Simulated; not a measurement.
# Cl6Y4F2, LDA: a self-consistent calculation at fixed positions

Program: an electronic-structure code (development build), plane waves with its own PAW datasets. The cell is a known structure type with other elements put in, then strained and with its atoms displaced. It was generated, and needn't be a real material.

## Input

Lengths are in Å, energies in eV and positions fractional. Keys for the starting density, mixing and convergence are left out.

```yaml
crystal:
  lattice:
    - [-0.047633, 3.773447, -0.109113]
    - [7.85873, -1.980902, 0.152369]
    - [-3.009322, 2.17424, -9.118092]
  atoms:
    - { symbol: Cl, position: [0.756616, 0.655474, 0.118741] }
    - { symbol: Cl, position: [0.229735, 0.329584, 0.886895] }
    - { symbol: Cl, position: [0.945607, 0.62469, 0.726148] }
    - { symbol: Cl, position: [0.067499, 0.36468, 0.26504] }
    - { symbol: Cl, position: [0.653283, 0.820418, 0.490744] }
    - { symbol: Cl, position: [0.347953, 0.184452, 0.510752] }
    - { symbol: "Y", position: [0.141989, 0.97725, 0.702365] }
    - { symbol: "Y", position: [0.870808, 0.025086, 0.291854] }
    - { symbol: F, position: [0.576183, 0.985683, 0.83209] }
    - { symbol: F, position: [0.463441, 0.006558, 0.167062] }
    - { symbol: "Y", position: [0.389895, 0.76388, 0.942712] }
    - { symbol: "Y", position: [0.594577, 0.220178, 0.053236] }
kpoints:
  mp_grid: { grid: [5, 3, 2], shift: [0.5, 0.5, 0.5] }
magnetization:
  spin_polarized: false
scf:
  occupations: { method: fermi_dirac }
  lower_state_search: "off"
hamiltonian:
  pseudopotentials: { kind: paw }
  xc: lda
basis:
  ecutwfc: 420
```

## Result

- Free energy: -22856.5184 eV per cell, -1904.7099 eV per atom (its zero depends on the PAW datasets)
- Energy extrapolated to zero smearing: -22856.3817 eV per cell
- Valence electrons: 100
- k-points at the start of the run: 15
- Spin: not polarised

Electrons near each atom are the smooth valence density's integral over a sphere (radii in Å: Cl 1.28, Y 1.40, F 0.96). The spheres may overlap, only waves up to 11 Å⁻¹ are summed, and the values aren't ionic charges.

| Atom | Electrons |
|---|---|
| Cl 1 | 6.21 |
| Cl 2 | 6.24 |
| Cl 3 | 6.21 |
| Cl 4 | 6.23 |
| Cl 5 | 6.23 |
| Cl 6 | 6.22 |
| Y 7 | 8.96 |
| Y 8 | 8.98 |
| F 9 | 6.76 |
| F 10 | 6.77 |
| Y 11 | 8.93 |
| Y 12 | 8.98 |

Long-wave Fourier components of the smooth valence density, as its integral over the cell times exp(-iG·r), in electrons:

| h k l | d, Å | Re | Im |
|---|---|---|---|
| 0 0 1 | 9.015 | 14.9 | 0.00 |
| 0 1 0 | 7.411 | 24.6 | -0.35 |
| 0 1 -1 | 6.932 | 6.04 | -0.10 |
| 0 1 1 | 4.987 | -13.1 | -0.41 |
| 0 1 -2 | 4.563 | -6.87 | -0.14 |
| 0 0 2 | 4.507 | -5.77 | -0.93 |
| 0 2 -1 | 3.900 | -4.51 | -0.89 |
| 0 2 0 | 3.705 | 1.25 | -1.13 |
| 1 -1 1 | 3.682 | -5.85 | 0.61 |
| 1 0 0 | 3.592 | -8.62 | 0.26 |
| 1 0 1 | 3.558 | -1.25 | 0.67 |
| 1 -1 0 | 3.493 | -4.23 | 1.58 |
| 0 2 -2 | 3.466 | -18.3 | 0.94 |
| 0 1 2 | 3.394 | -5.96 | -0.32 |

This state isn't known to be the ground state.
